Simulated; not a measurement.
# CaTiO3, PBE: a self-consistent calculation at fixed positions

Program: an electronic-structure code (development build), plane waves with its own PAW datasets. The cell is a known structure type with other elements put in, at an estimated volume. It was generated, and needn't be a real material.

## Input

Lengths are in Å, energies in eV and positions fractional. Keys for the starting density, mixing and convergence are left out.

```yaml
crystal:
  lattice:
    - [3.93711379, 0.0, 0.0]
    - [0.0, 3.93711379, 0.0]
    - [0.0, 0.0, 3.93711379]
  atoms:
    - { symbol: Ca, position: [0.0, 0.0, 0.0] }
    - { symbol: Ti, position: [0.5, 0.5, 0.5] }
    - { symbol: O, position: [0.5, 0.5, 0.0] }
    - { symbol: O, position: [0.0, 0.5, 0.5] }
    - { symbol: O, position: [0.5, 0.0, 0.5] }
kpoints:
  mp_grid: { grid: [5, 5, 5], shift: [0.0, 0.0, 0.0] }
magnetization:
  spin_polarized: false
scf:
  occupations: { method: fermi_dirac }
  lower_state_search: "off"
hamiltonian:
  pseudopotentials: { kind: paw }
  xc: pbe
basis:
  ecutwfc: 420
```

## Result

- Free energy: -6026.7664 eV per cell, -1205.3533 eV per atom (its zero depends on the PAW datasets)
- Energy extrapolated to zero smearing: -6026.7664 eV per cell
- Valence electrons: 40
- k-points at the start of the run: 10
- Spin: not polarised

Electrons near each atom are the smooth valence density's integral over a sphere (radii in Å: Ca 1.40, Ti 1.40, O 0.95). The spheres may overlap, only waves up to 11 Å⁻¹ are summed, and the values aren't ionic charges.

| Atom | Electrons |
|---|---|
| Ca 1 | 8.31 |
| Ti 2 | 11.91 |
| O 3 | 5.71 |
| O 4 | 5.71 |
| O 5 | 5.71 |

Long-wave Fourier components of the smooth valence density, as its integral over the cell times exp(-iG·r), in electrons:

| h k l | d, Å | Re | Im |
|---|---|---|---|
| 0 0 1 | 3.937 | -6.96 | 0.00 |
| 0 1 0 | 3.937 | -6.96 | 0.00 |
| 1 0 0 | 3.937 | -6.96 | 0.00 |
| 0 1 1 | 2.784 | 7.66 | 0.00 |
| 0 1 -1 | 2.784 | 7.66 | 0.00 |
| 1 0 1 | 2.784 | 7.66 | 0.00 |
| 1 0 -1 | 2.784 | 7.66 | 0.00 |
| 1 1 0 | 2.784 | 7.66 | 0.00 |
| 1 -1 0 | 2.784 | 7.66 | 0.00 |
| 1 1 1 | 2.273 | 9.39 | 0.00 |
| 1 1 -1 | 2.273 | 9.39 | 0.00 |
| 1 -1 1 | 2.273 | 9.39 | 0.00 |
| 1 -1 -1 | 2.273 | 9.39 | 0.00 |
| 0 0 2 | 1.969 | 17.0 | 0.00 |

This state isn't known to be the ground state.
